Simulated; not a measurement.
# Mo2C3Er2, PBE: a self-consistent calculation at fixed positions

Program: an electronic-structure code (development build), plane waves with its own PAW datasets. The cell matches entry 1521829 of the Crystallography Open Database, at 1.039 times its volume per atom.

## Input

Lengths are in Å, energies in eV and positions fractional. Keys for the starting density, mixing and convergence are left out.

```yaml
crystal:
  lattice:
    - [0.0, 3.351108, 0.0]
    - [5.8534, -1.675554, 0.0]
    - [2.07205, 0.0, -5.320006]
  atoms:
    - { symbol: Mo, position: [0.1516, 0.3032, 0.6722] }
    - { symbol: Mo, position: [0.8484, 0.6968, 0.3278] }
    - { symbol: C, position: [0.0, 0.0, 0.0] }
    - { symbol: Er, position: [0.3896, 0.7792, 0.8278] }
    - { symbol: Er, position: [0.6104, 0.2208, 0.1722] }
    - { symbol: C, position: [0.7511, 0.5022, 0.7382] }
    - { symbol: C, position: [0.2489, 0.4978, 0.2618] }
kpoints:
  mp_grid: { grid: [6, 4, 4], shift: [0.5, 0.5, 0.5] }
magnetization:
  spin_polarized: false
scf:
  occupations: { method: fermi_dirac }
  lower_state_search: "off"
hamiltonian:
  pseudopotentials: { kind: paw }
  xc: pbe
basis:
  ecutwfc: 420
```

## Result

- Free energy: -34838.5245 eV per cell, -4976.9321 eV per atom (its zero depends on the PAW datasets)
- Energy extrapolated to zero smearing: -34837.9988 eV per cell
- Valence electrons: 84
- k-points at the start of the run: 48
- Spin: not polarised

Electrons near each atom are the smooth valence density's integral over a sphere (radii in Å: Mo 1.40, C 1.06, Er 1.40). The spheres may overlap, only waves up to 11 Å⁻¹ are summed, and the values aren't ionic charges.

| Atom | Electrons |
|---|---|
| Mo 1 | 12.88 |
| Mo 2 | 12.88 |
| C 3 | 3.86 |
| Er 4 | 20.14 |
| Er 5 | 20.14 |
| C 6 | 3.83 |
| C 7 | 3.83 |

Long-wave Fourier components of the smooth valence density, as its integral over the cell times exp(-iG·r), in electrons:

| h k l | d, Å | Re | Im |
|---|---|---|---|
| 0 1 0 | 5.454 | -4.06 | 0.00 |
| 0 0 1 | 5.320 | 10.1 | 0.00 |
| 0 1 1 | 4.771 | -3.45 | 0.00 |
| 0 1 -1 | 3.262 | 20.9 | 0.00 |
| 1 0 0 | 3.203 | -11.1 | 0.00 |
| 1 -1 0 | 3.203 | -11.1 | 0.00 |
| 0 2 1 | 2.890 | -22.0 | 0.00 |
| 1 0 1 | 2.883 | 10.0 | 0.00 |
| 1 -1 -1 | 2.883 | 10.0 | 0.00 |
| 0 1 2 | 2.829 | -27.5 | 0.00 |
| 0 2 0 | 2.727 | -29.8 | 0.00 |
| 0 0 2 | 2.660 | -24.4 | 0.00 |
| 1 0 -1 | 2.623 | -31.5 | 0.00 |
| 1 -1 1 | 2.623 | -31.5 | 0.00 |

This state isn't known to be the ground state.
